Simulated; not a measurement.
# Rh2Te2, PBE: a self-consistent calculation at fixed positions

Program: an electronic-structure code (development build), plane waves with its own PAW datasets. The cell is a known structure type with other elements put in, then strained and with its atoms displaced. It was generated, and needn't be a real material.

## Input

Lengths are in Å, energies in eV and positions fractional. Keys for the starting density, mixing and convergence are left out.

```yaml
crystal:
  lattice:
    - [2.109746, 3.636337, -0.024678]
    - [-2.067609, 3.612009, -0.051439]
    - [0.036557, -0.060032, 5.586126]
  atoms:
    - { symbol: Rh, position: [7.9e-05, 0.006533, 0.993934] }
    - { symbol: Rh, position: [0.016087, 0.960877, 0.493845] }
    - { symbol: Te, position: [0.322101, 0.345758, 0.227874] }
    - { symbol: Te, position: [0.650677, 0.666331, 0.746213] }
kpoints:
  mp_grid: { grid: [5, 5, 3], shift: [0.0, 0.5, 0.0] }
magnetization:
  spin_polarized: false
scf:
  occupations: { method: fermi_dirac }
  lower_state_search: "off"
hamiltonian:
  pseudopotentials: { kind: paw }
  xc: pbe
basis:
  ecutwfc: 420
```

## Result

- Free energy: -26766.7834 eV per cell, -6691.6959 eV per atom (its zero depends on the PAW datasets)
- Energy extrapolated to zero smearing: -26766.7430 eV per cell
- Valence electrons: 66
- k-points at the start of the run: 38
- Spin: not polarised

Electrons near each atom are the smooth valence density's integral over a sphere (radii in Å: Rh 1.40, Te 1.40). The spheres may overlap, only waves up to 11 Å⁻¹ are summed, and the values aren't ionic charges.

| Atom | Electrons |
|---|---|
| Rh 1 | 16.31 |
| Rh 2 | 16.25 |
| Te 3 | 14.11 |
| Te 4 | 14.10 |

Long-wave Fourier components of the smooth valence density, as its integral over the cell times exp(-iG·r), in electrons:

| h k l | d, Å | Re | Im |
|---|---|---|---|
| 0 0 1 | 5.585 | 1.52 | 0.11 |
| 1 0 0 | 3.638 | 13.5 | -2.22 |
| 1 1 0 | 3.623 | 14.7 | 0.80 |
| 0 1 0 | 3.600 | 12.6 | 2.93 |
| 1 1 -1 | 3.070 | -17.4 | -1.45 |
| 0 1 -1 | 3.057 | 15.5 | -4.96 |
| 1 0 1 | 3.049 | -16.5 | -1.69 |
| 1 0 -1 | 3.047 | 15.7 | 1.17 |
| 1 1 1 | 3.010 | 16.2 | 0.06 |
| 0 1 1 | 2.996 | -15.8 | -3.78 |
| 0 0 2 | 2.792 | 2.99 | -1.28 |
| 1 1 -2 | 2.235 | 20.3 | -0.94 |
| 0 1 -2 | 2.230 | 23.9 | -1.29 |
| 1 0 2 | 2.216 | 20.9 | 1.75 |

This state isn't known to be the ground state.
